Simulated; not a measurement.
# LiHg, a composed functional: a self-consistent calculation at fixed positions

Program: an electronic-structure code (development build), plane waves with its own PAW datasets. The cell is strained, with displaced atoms. It was generated, and needn't be a real material.

## Input

Lengths are in Å, energies in eV and positions fractional. Keys for the starting density, mixing and convergence are left out.

```yaml
crystal:
  lattice:
    - [3.318594, 0.025791, -0.052906]
    - [0.025791, 3.382537, 0.05568]
    - [-0.052906, 0.05568, 3.304295]
  atoms:
    - { symbol: Li, position: [0.48213, 0.50325, 0.496669] }
    - { symbol: Hg, position: [0.996241, 0.029398, 0.007126] }
kpoints:
  mp_grid: { grid: [5, 5, 5], shift: [0.5, 0.0, 0.0] }
magnetization:
  spin_polarized: false
scf:
  occupations: { method: fermi_dirac }
  lower_state_search: "off"
hamiltonian:
  pseudopotentials: { kind: paw }
  xc: { exchange: { rpbe: 0.38, rpw86: 0.62 }, correlation: vwn5 }
basis:
  ecutwfc: 420
```

## Result

- Free energy: -14173.9930 eV per cell, -7086.9965 eV per atom (its zero depends on the PAW datasets)
- Energy extrapolated to zero smearing: -14173.9820 eV per cell
- Valence electrons: 23
- k-points at the start of the run: 63
- Spin: not polarised

Electrons near each atom are the smooth valence density's integral over a sphere (radii in Å: Li 1.40, Hg 1.40). The spheres may overlap, only waves up to 11 Å⁻¹ are summed, and the values aren't ionic charges.

| Atom | Electrons |
|---|---|
| Li 1 | 2.68 |
| Hg 2 | 18.64 |

Long-wave Fourier components of the smooth valence density, as its integral over the cell times exp(-iG·r), in electrons:

| h k l | d, Å | Re | Im |
|---|---|---|---|
| 0 1 0 | 3.381 | 11.5 | -2.49 |
| 1 0 0 | 3.317 | 11.6 | 0.09 |
| 0 0 1 | 3.302 | 11.6 | -0.65 |
| 0 1 1 | 2.403 | 11.3 | -2.27 |
| 1 1 0 | 2.387 | 11.4 | -1.44 |
| 1 0 -1 | 2.379 | 11.5 | 0.82 |
| 1 -1 0 | 2.349 | 11.1 | 2.22 |
| 0 1 -1 | 2.323 | 11.1 | -1.40 |
| 1 0 1 | 2.303 | 11.0 | 0.01 |
| 1 -1 -1 | 1.957 | 5.75 | 1.70 |
| 1 1 1 | 1.935 | 5.71 | -1.66 |
| 1 1 -1 | 1.934 | 5.80 | -0.95 |
| 1 -1 1 | 1.873 | 5.40 | 0.91 |
| 0 2 0 | 1.690 | 6.64 | -2.11 |

This state isn't known to be the ground state.
